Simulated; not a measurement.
# MnNbF6, a composed functional: a self-consistent calculation at fixed positions

Program: an electronic-structure code (development build), plane waves with its own PAW datasets. The cell is disordered. It was generated, and needn't be a real material.

## Input

Lengths are in Å, energies in eV and positions fractional. Keys for the starting density, mixing and convergence are left out.

```yaml
crystal:
  lattice:
    - [4.602804, -0.82725, -0.318684]
    - [0.099312, 5.707105, 0.129032]
    - [1.15227, 0.396843, 4.930623]
  atoms:
    - { symbol: Mn, position: [0.770054, 0.033766, 0.597634] }
    - { symbol: Nb, position: [0.270781, 0.346714, 0.05256] }
    - { symbol: F, position: [0.838205, 0.631326, 0.882756] }
    - { symbol: F, position: [0.215833, 0.905408, 0.806522] }
    - { symbol: F, position: [0.042786, 0.483455, 0.580349] }
    - { symbol: F, position: [0.731789, 0.493349, 0.344054] }
    - { symbol: F, position: [0.903691, 0.88582, 0.12606] }
    - { symbol: F, position: [0.468161, 0.782998, 0.259172] }
kpoints:
  mp_grid: { grid: [4, 3, 4], shift: [0.0, 0.5, 0.0] }
magnetization:
  spin_polarized: false
scf:
  occupations: { method: fermi_dirac, width: 0.0296 }
  lower_state_search: "off"
hamiltonian:
  pseudopotentials: { kind: paw }
  xc: { exchange: { rpw86: 0.5, rpbe: 0.5 }, correlation: pbe }
basis:
  ecutwfc: 420
```

## Result

- Free energy: -13347.7329 eV per cell, -1668.4666 eV per atom (its zero depends on the PAW datasets)
- Energy extrapolated to zero smearing: -13347.6916 eV per cell
- Valence electrons: 70
- k-points at the start of the run: 26
- Spin: not polarised

Electrons near each atom are the smooth valence density's integral over a sphere (radii in Å: Mn 1.40, Nb 1.40, F 0.96). The spheres may overlap, only waves up to 11 Å⁻¹ are summed, and the values aren't ionic charges.

| Atom | Electrons |
|---|---|
| Mn 1 | 13.40 |
| Nb 2 | 10.41 |
| F 3 | 6.52 |
| F 4 | 6.53 |
| F 5 | 6.50 |
| F 6 | 6.51 |
| F 7 | 6.48 |
| F 8 | 6.50 |

Long-wave Fourier components of the smooth valence density, as the integral over the cell of the density times exp(-iG·r), in electrons:

| h k l | d, Å | Re | Im |
|---|---|---|---|
| 0 1 0 | 5.587 | 1.13 | 7.38 |
| 0 0 1 | 4.984 | 0.51 | 1.19 |
| 1 0 0 | 4.565 | 9.36 | 9.23 |
| 0 1 1 | 3.986 | -1.32 | 10.9 |
| 1 -1 0 | 3.892 | 4.00 | 4.91 |
| 1 0 1 | 3.677 | -0.34 | -4.21 |
| 0 1 -1 | 3.500 | -4.74 | -3.84 |
| 1 1 0 | 3.261 | -6.36 | 4.82 |
| 1 -1 1 | 3.142 | 17.8 | -18.8 |
| 1 0 -1 | 3.123 | -0.39 | -22.1 |
| 1 1 1 | 3.006 | -11.5 | -0.28 |
| 1 -1 -1 | 2.998 | 12.2 | -2.80 |
| 0 2 0 | 2.794 | 14.7 | 10.2 |
| 1 -2 0 | 2.598 | -4.75 | 13.2 |

This state isn't known to be the ground state. Spin polarisation was switched off, and a magnetic state may lie much lower.
